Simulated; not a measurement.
# F4Cr2, a composed functional: a self-consistent calculation at fixed positions

Program: an electronic-structure code (development build), plane waves with its own PAW datasets. The cell is a known structure type with other elements put in, at an estimated volume. It was generated, and needn't be a real material.

## Input

Lengths are in Å, energies in eV and positions fractional. Keys for the starting density, mixing and convergence are left out.

```yaml
crystal:
  lattice:
    - [4.831804, 0.0, 0.0]
    - [0.0, 4.831804, 0.0]
    - [0.0, 0.0, 3.291293]
  atoms:
    - { symbol: F, position: [0.3046, 0.3046, 0.0] }
    - { symbol: F, position: [0.1954, 0.8046, 0.5] }
    - { symbol: F, position: [0.6954, 0.6954, 0.0] }
    - { symbol: F, position: [0.8046, 0.1954, 0.5] }
    - { symbol: Cr, position: [0.0, 0.0, 0.0], spin: 3.0 }
    - { symbol: Cr, position: [0.5, 0.5, 0.5], spin: -3.0 }
kpoints:
  mp_grid: { grid: [4, 4, 6], shift: [0, 0, 0] }
magnetization:
  spin_polarized: true
scf:
  occupations: { method: fermi_dirac, width: 0.0686 }
hamiltonian:
  pseudopotentials: { kind: paw }
  xc:
    exchange: pbe
    correlation: pbe
    exx: { coeff: 0.47, omega: 0.29 }
basis:
  ecutwfc: 420
```

## Result

- Free energy: -9991.1099 eV per cell, -1665.1850 eV per atom (its zero depends on the PAW datasets)
- Energy extrapolated to zero smearing: -9991.1099 eV per cell
- Valence electrons: 56
- k-points at the start of the run: 28
- Spin: collinear
- Total spin moment of the cell: about 0.0 μB

Electrons near each atom are the smooth valence density's integral over a sphere (radii in Å: F 0.96, Cr 1.40). The spheres may overlap, only waves up to 11 Å⁻¹ are summed, and the values aren't ionic charges. The spin moments are the program's own, from other spheres that don't overlap.

| Atom | Electrons | Spin moment, μB |
|---|---|---|
| F 1 | 6.82 | -0.04 |
| F 2 | 6.82 | 0.04 |
| F 3 | 6.82 | -0.04 |
| F 4 | 6.82 | 0.04 |
| Cr 5 | 13.10 | 3.31 |
| Cr 6 | 13.10 | -3.31 |

Long-wave Fourier components of the smooth valence density, as the integral over the cell of the density times exp(-iG·r), in electrons:

| h k l | d, Å | Re | Im |
|---|---|---|---|
| 1 1 0 | 3.417 | 22.7 | 0.00 |
| 1 -1 0 | 3.417 | 22.7 | 0.00 |
| 0 1 1 | 2.720 | 10.5 | 0.00 |
| 0 1 -1 | 2.720 | 10.5 | 0.00 |
| 1 0 1 | 2.720 | 10.5 | 0.00 |
| 1 0 -1 | 2.720 | 10.5 | 0.00 |
| 0 2 0 | 2.416 | 1.33 | 0.00 |
| 2 0 0 | 2.416 | 1.33 | 0.00 |
| 1 1 1 | 2.370 | -16.8 | 0.00 |
| 1 1 -1 | 2.370 | -16.8 | 0.00 |
| 1 -1 1 | 2.370 | 16.8 | 0.00 |
| 1 -1 -1 | 2.370 | 16.8 | 0.00 |
| 1 2 0 | 2.161 | 10.6 | 0.00 |
| 1 -2 0 | 2.161 | -10.6 | 0.00 |

This state isn't known to be the ground state. A hybrid can settle in a wrong state on a partly filled d or f shell, so these values are doubtful.
